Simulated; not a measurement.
# Li4Zn2In2Se8, PBE: a self-consistent calculation at fixed positions

Program: an electronic-structure code (development build), plane waves with its own PAW datasets. The cell is a known structure type with other elements put in, at an estimated volume. It was generated, and needn't be a real material.

## Input

Lengths are in Å, energies in eV and positions fractional. Keys for the starting density, mixing and convergence are left out.

```yaml
crystal:
  lattice:
    - [6.609001, 0.0, 0.0]
    - [0.0, 6.950584, 0.0]
    - [-0.007178, 0.0, 8.229021]
  atoms:
    - { symbol: Li, position: [0.375, 0.159, 0.358] }
    - { symbol: Li, position: [0.875, 0.841, 0.858] }
    - { symbol: Li, position: [0.371, 0.6693, 0.092] }
    - { symbol: Li, position: [0.871, 0.3307, 0.592] }
    - { symbol: Zn, position: [0.36664, 0.67509, 0.61002] }
    - { symbol: Zn, position: [0.86664, 0.32491, 0.11002] }
    - { symbol: In, position: [0.86643, 0.82667, 0.35889] }
    - { symbol: In, position: [0.36643, 0.17333, 0.85889] }
    - { symbol: Se, position: [0.48956, 0.8181, 0.36109] }
    - { symbol: Se, position: [0.98956, 0.1819, 0.86109] }
    - { symbol: Se, position: [0.48933, 0.343, 0.61073] }
    - { symbol: Se, position: [0.98933, 0.657, 0.11073] }
    - { symbol: Se, position: [0.48955, 0.83501, 0.8544] }
    - { symbol: Se, position: [0.98955, 0.16499, 0.3544] }
    - { symbol: Se, position: [0.997, 0.67102, 0.60871] }
    - { symbol: Se, position: [0.497, 0.32898, 0.10871] }
kpoints:
  mp_grid: { grid: [3, 3, 3], shift: [0.0, 0.5, 0.5] }
magnetization:
  spin_polarized: false
scf:
  occupations: { method: fermi_dirac }
  lower_state_search: "off"
hamiltonian:
  pseudopotentials: { kind: paw }
  xc: pbe
basis:
  ecutwfc: 420
```

## Result

- Free energy: -62416.4167 eV per cell, -3901.0260 eV per atom (its zero depends on the PAW datasets)
- Energy extrapolated to zero smearing: -62416.2685 eV per cell
- Valence electrons: 190
- k-points at the start of the run: 10
- Spin: not polarised

Electrons near each atom are the smooth valence density's integral over a sphere (radii in Å: Li 1.40, Zn 1.40, In 1.40, Se 1.40). The spheres may overlap, only waves up to 11 Å⁻¹ are summed, and the values aren't ionic charges.

| Atom | Electrons |
|---|---|
| Li 1 | 2.83 |
| Li 2 | 2.83 |
| Li 3 | 2.88 |
| Li 4 | 2.88 |
| Zn 5 | 11.35 |
| Zn 6 | 11.35 |
| In 7 | 11.67 |
| In 8 | 11.67 |
| Se 9 | 15.09 |
| Se 10 | 15.09 |
| Se 11 | 15.08 |
| Se 12 | 15.08 |
| Se 13 | 15.09 |
| Se 14 | 15.09 |
| Se 15 | 15.08 |
| Se 16 | 15.08 |

Long-wave Fourier components of the smooth valence density, as its integral over the cell times exp(-iG·r), in electrons:

| h k l | d, Å | Re | Im |
|---|---|---|---|
| 0 1 0 | 6.951 | -2.19 | 0.00 |
| 0 1 1 | 5.310 | 1.58 | -22.8 |
| 0 1 -1 | 5.310 | -1.58 | -22.8 |
| 1 0 -1 | 5.155 | -16.3 | 18.5 |
| 1 0 1 | 5.151 | 20.0 | -13.7 |
| 1 1 0 | 4.790 | 1.50 | -1.71 |
| 1 -1 0 | 4.790 | -1.50 | 1.71 |
| 1 1 -1 | 4.141 | -8.49 | -6.36 |
| 1 -1 -1 | 4.141 | -8.49 | -6.36 |
| 1 1 1 | 4.138 | -8.28 | -8.56 |
| 1 -1 1 | 4.138 | -8.28 | -8.56 |
| 0 0 2 | 4.114 | -0.56 | -0.71 |
| 0 1 2 | 3.541 | -13.9 | 65.7 |
| 0 1 -2 | 3.541 | -13.9 | -65.7 |

This state isn't known to be the ground state.
